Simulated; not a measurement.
# FeF6CoSr2, r2SCAN: a self-consistent calculation at fixed positions

Program: an electronic-structure code (development build), plane waves with its own PAW datasets. The cell is a known structure type with other elements put in, then strained and with its atoms displaced. It was generated, and needn't be a real material.

## Input

Lengths are in Å, energies in eV and positions fractional. Keys for the starting density, mixing and convergence are left out.

```yaml
crystal:
  lattice:
    - [0.063194, 4.194473, 4.142077]
    - [4.254937, 0.045682, 4.159589]
    - [4.270479, 4.227526, 0.030141]
  atoms:
    - { symbol: Fe, position: [0.010905, 0.986537, 0.972683] }
    - { symbol: F, position: [0.731105, 0.241687, 0.273208] }
    - { symbol: F, position: [0.271169, 0.742427, 0.246228] }
    - { symbol: F, position: [0.242135, 0.756934, 0.750307] }
    - { symbol: F, position: [0.784843, 0.219283, 0.739932] }
    - { symbol: F, position: [0.249829, 0.253893, 0.757632] }
    - { symbol: F, position: [0.748257, 0.741551, 0.258217] }
    - { symbol: Co, position: [0.488231, 0.489845, 0.522078] }
    - { symbol: Sr, position: [0.253007, 0.252415, 0.240055] }
    - { symbol: Sr, position: [0.722199, 0.757025, 0.770187] }
kpoints:
  mp_grid: { grid: [4, 4, 4], shift: [0.0, 0.0, 0.5] }
magnetization:
  spin_polarized: false
scf:
  occupations: { method: fermi_dirac }
  lower_state_search: "off"
hamiltonian:
  pseudopotentials: { kind: paw }
  xc: r2scan
basis:
  ecutwfc: 500
```

## Result

- Free energy: -21591.1708 eV per cell, -2159.1171 eV per atom (its zero depends on the PAW datasets)
- Energy extrapolated to zero smearing: -21591.0508 eV per cell
- Valence electrons: 95
- k-points at the start of the run: 32
- Spin: not polarised

Electrons near each atom are the smooth valence density's integral over a sphere (radii in Å: Fe 1.40, F 0.96, Co 1.39, Sr 1.40). The spheres may overlap, only waves up to 11 Å⁻¹ are summed, and the values aren't ionic charges.

| Atom | Electrons |
|---|---|
| Fe 1 | 15.86 |
| F 2 | 6.70 |
| F 3 | 6.71 |
| F 4 | 6.76 |
| F 5 | 6.75 |
| F 6 | 6.74 |
| F 7 | 6.72 |
| Co 8 | 16.69 |
| Sr 9 | 7.87 |
| Sr 10 | 7.88 |

Long-wave Fourier components of the smooth valence density, as its integral over the cell times exp(-iG·r), in electrons:

| h k l | d, Å | Re | Im |
|---|---|---|---|
| 1 1 1 | 4.885 | -2.57 | 2.60 |
| 0 0 1 | 4.838 | -1.07 | 4.41 |
| 0 1 0 | 4.815 | 0.13 | 0.32 |
| 1 0 0 | 4.788 | -2.40 | -2.26 |
| 0 1 1 | 4.230 | 27.1 | 5.53 |
| 1 0 1 | 4.188 | 27.7 | 1.05 |
| 1 1 0 | 4.136 | 27.5 | 1.74 |
| 1 1 2 | 3.004 | 21.5 | 1.54 |
| 1 2 1 | 2.974 | 21.7 | 4.87 |
| 1 -1 0 | 2.949 | 22.4 | 1.57 |
| 2 1 1 | 2.947 | 22.0 | 6.49 |
| 1 0 -1 | 2.941 | 21.1 | -3.77 |
| 0 1 -1 | 2.938 | 21.6 | 0.89 |
| 1 2 2 | 2.565 | -3.29 | 5.21 |

This state isn't known to be the ground state.
